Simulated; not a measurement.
# Ru4Hf2, PBE with spin-orbit coupling: a self-consistent calculation at fixed positions

Program: an electronic-structure code (development build), plane waves with its own PAW datasets. The cell is a known structure type with other elements put in, at an estimated volume. It was generated, and needn't be a real material.

## Input

Lengths are in Å, energies in eV and positions fractional. Keys for the starting density, mixing and convergence are left out.

```yaml
crystal:
  lattice:
    - [0.0, 3.52432407, 3.52432407]
    - [3.52432407, 0.0, 3.52432407]
    - [3.52432407, 3.52432407, 0.0]
  atoms:
    - { symbol: Ru, position: [0.625, 0.625, 0.625], spin: 2, spin_axis: [0.70711, 0.70711, 0.0] }
    - { symbol: Ru, position: [0.125, 0.625, 0.625], spin: 2, spin_axis: [0.70711, 0.70711, 0.0] }
    - { symbol: Ru, position: [0.625, 0.625, 0.125], spin: 2, spin_axis: [0.70711, 0.70711, 0.0] }
    - { symbol: Ru, position: [0.625, 0.125, 0.625], spin: 2, spin_axis: [0.70711, 0.70711, 0.0] }
    - { symbol: Hf, position: [0.0, 0.0, 0.0] }
    - { symbol: Hf, position: [0.25, 0.25, 0.25] }
kpoints:
  mp_grid: { grid: [5, 5, 5], shift: [0.0, 0.0, 0.0] }
magnetization:
  noncollinear: true
  spin_orbit: true
scf:
  occupations: { method: fermi_dirac }
hamiltonian:
  pseudopotentials: { kind: paw_fr }
  xc: pbe
basis:
  ecutwfc: 420
```

## Result

- Free energy: -55002.1807 eV per cell, -9167.0301 eV per atom (its zero depends on the PAW datasets)
- Energy extrapolated to zero smearing: -55002.0778 eV per cell
- Valence electrons: 116
- k-points at the start of the run: 27
- Spin: spinor wavefunctions, with every site's spin moment under 0.01 μB

Electrons near each atom are the smooth valence density's integral over a sphere (radii in Å: Ru 1.40, Hf 1.40). The spheres may overlap, only waves up to 11 Å⁻¹ are summed, and the values aren't ionic charges.

| Atom | Electrons |
|---|---|
| Ru 1 | 15.81 |
| Ru 2 | 15.81 |
| Ru 3 | 15.81 |
| Ru 4 | 15.81 |
| Hf 5 | 24.22 |
| Hf 6 | 24.22 |

Long-wave Fourier components of the smooth valence density, as its integral over the cell times exp(-iG·r), in electrons:

| h k l | d, Å | Re | Im |
|---|---|---|---|
| 0 0 1 | 4.069 | 3.51 | -3.51 |
| 0 1 0 | 4.069 | 3.51 | -3.51 |
| 1 0 0 | 4.069 | 3.51 | -3.51 |
| 1 1 1 | 4.069 | 3.51 | 3.51 |
| 0 1 -1 | 2.492 | 30.2 | 0.00 |
| 1 0 -1 | 2.492 | 30.2 | 0.00 |
| 1 1 2 | 2.492 | 30.2 | 0.00 |
| 1 2 1 | 2.492 | 30.2 | 0.00 |
| 1 -1 0 | 2.492 | 30.2 | 0.00 |
| 2 1 1 | 2.492 | 30.2 | 0.00 |
| 0 1 2 | 2.125 | 22.0 | 22.0 |
| 0 2 1 | 2.125 | 22.0 | 22.0 |
| 1 0 2 | 2.125 | 22.0 | 22.0 |
| 1 1 -1 | 2.125 | 22.0 | -22.0 |

This state isn't known to be the ground state.
